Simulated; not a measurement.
# Rb2Be2F12, r2SCAN: a self-consistent calculation at fixed positions

Program: an electronic-structure code (development build), plane waves with its own PAW datasets. The cell is a known structure type with other elements put in, at an estimated volume. It was generated, and needn't be a real material.

## Input

Lengths are in Å, energies in eV and positions fractional. Keys for the starting density, mixing and convergence are left out.

```yaml
crystal:
  lattice:
    - [3.885366, 5.805142, 0.0]
    - [3.885366, -5.805142, 0.0]
    - [0.0, 0.0, -5.658674]
  atoms:
    - { symbol: Rb, position: [0.25, 0.75, 0.5468] }
    - { symbol: Rb, position: [0.75, 0.25, 0.4532] }
    - { symbol: Be, position: [0.5, 0.0, 0.0] }
    - { symbol: Be, position: [0.0, 0.5, 0.0] }
    - { symbol: F, position: [0.4294, 0.5706, 0.8541] }
    - { symbol: F, position: [0.0706, 0.9294, 0.8541] }
    - { symbol: F, position: [0.5706, 0.4294, 0.1459] }
    - { symbol: F, position: [0.9294, 0.0706, 0.1459] }
    - { symbol: F, position: [0.6855, 0.9263, 0.7524] }
    - { symbol: F, position: [0.8145, 0.5737, 0.7524] }
    - { symbol: F, position: [0.9263, 0.6855, 0.2476] }
    - { symbol: F, position: [0.5737, 0.8145, 0.2476] }
    - { symbol: F, position: [0.3145, 0.0737, 0.2476] }
    - { symbol: F, position: [0.1855, 0.4263, 0.2476] }
    - { symbol: F, position: [0.0737, 0.3145, 0.7524] }
    - { symbol: F, position: [0.4263, 0.1855, 0.7524] }
kpoints:
  mp_grid: { grid: [3, 3, 3], shift: [0.5, 0.5, 0.0] }
magnetization:
  spin_polarized: false
scf:
  occupations: { method: fermi_dirac }
  lower_state_search: "off"
hamiltonian:
  pseudopotentials: { kind: paw }
  xc: r2scan
basis:
  ecutwfc: 500
```

## Result

- Free energy: -16439.3953 eV per cell, -1027.4622 eV per atom (its zero depends on the PAW datasets)
- Energy extrapolated to zero smearing: -16438.9092 eV per cell
- Valence electrons: 106
- k-points at the start of the run: 8
- Spin: not polarised

Electrons near each atom are the smooth valence density's integral over a sphere (radii in Å: Rb 1.40, Be 1.31, F 0.96). The spheres may overlap, only waves up to 11 Å⁻¹ are summed, and the values aren't ionic charges.

| Atom | Electrons |
|---|---|
| Rb 1 | 7.50 |
| Rb 2 | 7.50 |
| Be 3 | 0.99 |
| Be 4 | 0.99 |
| F 5 | 6.37 |
| F 6 | 6.37 |
| F 7 | 6.37 |
| F 8 | 6.37 |
| F 9 | 6.51 |
| F 10 | 6.51 |
| F 11 | 6.51 |
| F 12 | 6.51 |
| F 13 | 6.51 |
| F 14 | 6.51 |
| F 15 | 6.51 |
| F 16 | 6.51 |

Long-wave Fourier components of the smooth valence density, as its integral over the cell times exp(-iG·r), in electrons:

| h k l | d, Å | Re | Im |
|---|---|---|---|
| 1 -1 0 | 5.805 | 3.96 | 0.00 |
| 0 0 1 | 5.659 | 5.32 | 0.00 |
| 0 1 1 | 4.256 | 0.04 | 0.00 |
| 0 1 -1 | 4.256 | -0.04 | 0.00 |
| 1 0 1 | 4.256 | -0.04 | 0.00 |
| 1 0 -1 | 4.256 | 0.04 | 0.00 |
| 1 -1 1 | 4.052 | 19.2 | 0.00 |
| 1 -1 -1 | 4.052 | 19.2 | 0.00 |
| 1 1 0 | 3.885 | -3.47 | 0.00 |
| 0 2 0 | 3.229 | 3.72 | 0.00 |
| 2 0 0 | 3.229 | 3.72 | 0.00 |
| 1 1 1 | 3.203 | 3.55 | 0.00 |
| 1 1 -1 | 3.203 | 3.55 | 0.00 |
| 1 -2 1 | 2.954 | 2.67 | 0.00 |

This state isn't known to be the ground state.
